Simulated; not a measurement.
# Al3Pr, a composed functional: a self-consistent calculation at fixed positions

Program: an electronic-structure code (development build), plane waves with its own PAW datasets. The cell is a known structure type with other elements put in, at an estimated volume. It was generated, and needn't be a real material.

## Input

Lengths are in Å, energies in eV and positions fractional. Keys for the starting density, mixing and convergence are left out.

```yaml
crystal:
  lattice:
    - [4.181688, 0.0, 0.0]
    - [0.0, 4.181688, 0.0]
    - [0.0, 0.0, 4.181688]
  atoms:
    - { symbol: Al, position: [0.0, 0.5, 0.5] }
    - { symbol: Al, position: [0.5, 0.0, 0.5] }
    - { symbol: Al, position: [0.5, 0.5, 0.0] }
    - { symbol: Pr, position: [0.0, 0.0, 0.0], spin: 2.0 }
kpoints:
  mp_grid: { grid: [3, 3, 3], shift: [0, 0, 0] }
magnetization:
  spin_polarized: true
scf:
  occupations: { method: methfessel_paxton, width: 0.0304 }
hamiltonian:
  pseudopotentials: { kind: paw }
  xc:
    exchange: pbe
    correlation: pbe
    exx: { coeff: 0.239, omega: 0.296 }
basis:
  ecutwfc: 420
```

## Result

The hybrid ran on the mesh above. Its free energy and density were then corrected to a 4×4×4 mesh, by adding the change that a PBE run showed between the two meshes.

- Free energy: -8552.3674 eV per cell, -2138.0918 eV per atom (its zero depends on the PAW datasets)
- Valence electrons: 22
- Spin: collinear
- Total spin moment of the cell: about 2.5 μB

Electrons near each atom are the smooth valence density's integral over a sphere (radii in Å: Al 1.40, Pr 1.40). The spheres may overlap, only waves up to 11 Å⁻¹ are summed, and the values aren't ionic charges. The spin moments are the program's own, from other spheres that don't overlap.

| Atom | Electrons | Spin moment, μB |
|---|---|---|
| Al 1 | 2.17 | -0.01 |
| Al 2 | 2.16 | 0.02 |
| Al 3 | 2.17 | 0.04 |
| Pr 4 | 10.77 | 1.97 |

Long-wave Fourier components of the smooth valence density, as its integral over the cell times exp(-iG·r), in electrons:

| h k l | d, Å | Re | Im |
|---|---|---|---|
| 0 0 1 | 4.182 | 6.92 | 0.00 |
| 0 1 0 | 4.182 | 6.92 | 0.00 |
| 1 0 0 | 4.182 | 6.93 | 0.00 |
| 0 1 1 | 2.957 | 4.97 | 0.00 |
| 0 1 -1 | 2.957 | 4.97 | 0.00 |
| 1 0 1 | 2.957 | 4.95 | 0.00 |
| 1 0 -1 | 2.957 | 4.95 | 0.00 |
| 1 1 0 | 2.957 | 4.97 | 0.00 |
| 1 -1 0 | 2.957 | 4.97 | 0.00 |
| 1 1 1 | 2.414 | 3.96 | 0.00 |
| 1 1 -1 | 2.414 | 3.96 | 0.00 |
| 1 -1 1 | 2.414 | 3.96 | 0.00 |
| 1 -1 -1 | 2.414 | 3.96 | 0.00 |
| 0 0 2 | 2.091 | 2.28 | 0.00 |

This state isn't known to be the ground state. An open f shell has many self-consistent states, and a run often ends in a higher one.
